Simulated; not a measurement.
# Tb4Ge4, PBE +U: a self-consistent calculation at fixed positions

Program: an electronic-structure code (development build), plane waves with its own PAW datasets. The cell matches entry 1539234 of the Crystallography Open Database, at 1.013 times its volume per atom.

## Input

Lengths are in Å, energies in eV and positions fractional. Keys for the starting density, mixing and convergence are left out.

```yaml
crystal:
  lattice:
    - [4.29843351, 10.71715975, 0.0]
    - [2.14921676, -5.35857987, 0.0]
    - [0.0, 0.0, -3.93618002]
  atoms:
    - { symbol: Tb, position: [0.07065, 0.8587, 0.75], spin: 4.2 }
    - { symbol: Tb, position: [0.57065, 0.8587, 0.75], spin: 4.2 }
    - { symbol: Tb, position: [0.42935, 0.1413, 0.25], spin: 4.2 }
    - { symbol: Tb, position: [0.92935, 0.1413, 0.25], spin: 4.2 }
    - { symbol: Ge, position: [0.211, 0.578, 0.75] }
    - { symbol: Ge, position: [0.711, 0.578, 0.75] }
    - { symbol: Ge, position: [0.289, 0.422, 0.25] }
    - { symbol: Ge, position: [0.789, 0.422, 0.25] }
  symmetry: { detect: false, time_reversal: true }
kpoints:
  mp_grid: { grid: [3, 5, 5], shift: [0.0, 0.5, 0.5] }
magnetization:
  spin_polarized: true
scf:
  occupations: { method: fermi_dirac }
hamiltonian:
  pseudopotentials: { kind: paw }
  xc: pbe
  hubbard:
    projectors: all-electron-ortho-atomic
    sites: [{ species: Tb, l: f, u_eff: 3.09 }]
basis:
  ecutwfc: 420
```

## Result

- Free energy: -56960.4707 eV per cell, -7120.0588 eV per atom (its zero depends on the PAW datasets)
- Energy extrapolated to zero smearing: -56960.3943 eV per cell
- Valence electrons: 132
- k-points at the start of the run: 38
- Spin: collinear
- Total spin moment of the cell: about 25.1 μB

Electrons near each atom are the smooth valence density's integral over a sphere (radii in Å: Tb 1.40, Ge 1.40). The spheres may overlap, only waves up to 11 Å⁻¹ are summed, and the values aren't ionic charges. The spin moments are the program's own, from other spheres that don't overlap.

| Atom | Electrons | Spin moment, μB |
|---|---|---|
| Tb 1 | 16.75 | 6.11 |
| Tb 2 | 16.75 | 6.11 |
| Tb 3 | 16.74 | 6.11 |
| Tb 4 | 16.74 | 6.11 |
| Ge 5 | 13.12 | -0.03 |
| Ge 6 | 13.12 | -0.03 |
| Ge 7 | 13.12 | -0.03 |
| Ge 8 | 13.12 | -0.03 |

Long-wave Fourier components of the smooth valence density, as its integral over the cell times exp(-iG·r), in electrons:

| h k l | d, Å | Re | Im |
|---|---|---|---|
| 2 -1 0 | 5.359 | 14.4 | 0.00 |
| 2 0 0 | 3.990 | -4.30 | 0.00 |
| 0 1 0 | 3.990 | -4.31 | 0.00 |
| 2 -1 1 | 3.172 | 13.4 | 0.00 |
| 2 -1 -1 | 3.172 | -13.4 | 0.00 |
| 2 0 1 | 2.802 | 51.1 | 0.00 |
| 2 0 -1 | 2.802 | -51.1 | 0.00 |
| 0 1 1 | 2.802 | -51.1 | 0.00 |
| 0 1 -1 | 2.802 | 51.1 | 0.00 |
| 4 -1 0 | 2.747 | -41.3 | 0.00 |
| 2 -2 0 | 2.747 | -41.3 | 0.01 |
| 4 -2 0 | 2.679 | -52.2 | 0.00 |
| 4 -1 1 | 2.253 | 47.9 | -0.01 |
| 4 -1 -1 | 2.253 | -47.9 | 0.01 |

This state isn't known to be the ground state. An open f shell has many self-consistent states, and a run often ends in a higher one.
